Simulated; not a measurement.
# Cu2O3Cr2, LDA: a self-consistent calculation at fixed positions

Program: an electronic-structure code (development build), plane waves with its own PAW datasets. The cell is a crystal's, with a point defect. It was generated, and needn't be a real material.

## Input

Lengths are in Å, energies in eV and positions fractional. Keys for the starting density, mixing and convergence are left out.

```yaml
crystal:
  lattice:
    - [3.067191, 0.006512, 0.062854]
    - [-1.527956, 2.605065, 0.010125]
    - [0.240933, 0.183918, 11.724289]
  atoms:
    - { symbol: Cu, position: [0.336035, 0.668712, 0.248916] }
    - { symbol: Cu, position: [0.674631, 0.337141, 0.745197] }
    - { symbol: O, position: [0.357023, 0.679903, 0.085865] }
    - { symbol: O, position: [0.672862, 0.34478, 0.587334] }
    - { symbol: O, position: [0.340665, 0.667122, 0.410258] }
    - { symbol: Cr, position: [0.989644, 0.972239, 0.989177] }
    - { symbol: Cr, position: [0.971632, 0.958854, 0.4958] }
kpoints:
  mp_grid: { grid: [7, 7, 2], shift: [0.0, 0.0, 0.5] }
magnetization:
  spin_polarized: false
scf:
  occupations: { method: fermi_dirac, width: 0.0173 }
  lower_state_search: "off"
hamiltonian:
  pseudopotentials: { kind: paw }
  xc: lda
basis:
  ecutwfc: 420
```

## Result

- Free energy: -21419.0049 eV per cell, -3059.8578 eV per atom (its zero depends on the PAW datasets)
- Energy extrapolated to zero smearing: -21418.9988 eV per cell
- Valence electrons: 84
- k-points at the start of the run: 49
- Spin: not polarised

Electrons near each atom are the smooth valence density's integral over a sphere (radii in Å: Cu 1.40, O 0.95, Cr 1.40). The spheres may overlap, only waves up to 11 Å⁻¹ are summed, and the values aren't ionic charges.

| Atom | Electrons |
|---|---|
| Cu 1 | 18.70 |
| Cu 2 | 18.43 |
| O 3 | 5.59 |
| O 4 | 5.66 |
| O 5 | 5.67 |
| Cr 6 | 13.14 |
| Cr 7 | 13.89 |

Long-wave Fourier components of the smooth valence density, as its integral over the cell times exp(-iG·r), in electrons:

| h k l | d, Å | Re | Im |
|---|---|---|---|
| 0 0 1 | 11.713 | -5.38 | -2.52 |
| 0 0 2 | 5.856 | -3.02 | -3.76 |
| 0 0 3 | 3.904 | 1.66 | -3.58 |
| 0 0 4 | 2.928 | 38.8 | 1.74 |
| 1 0 0 | 2.646 | -2.96 | -0.40 |
| 1 -1 0 | 2.639 | -2.53 | 2.18 |
| 1 0 1 | 2.610 | -27.4 | -1.62 |
| 0 1 0 | 2.607 | -3.19 | 7.59 |
| 1 -1 1 | 2.585 | 30.4 | 4.08 |
| 1 -1 -1 | 2.564 | -26.8 | 2.33 |
| 0 1 1 | 2.562 | 30.7 | 3.24 |
| 1 0 -1 | 2.553 | 29.9 | -6.66 |
| 0 1 -1 | 2.528 | -25.8 | 1.96 |
| 1 0 2 | 2.459 | 29.4 | 4.06 |

This state isn't known to be the ground state.
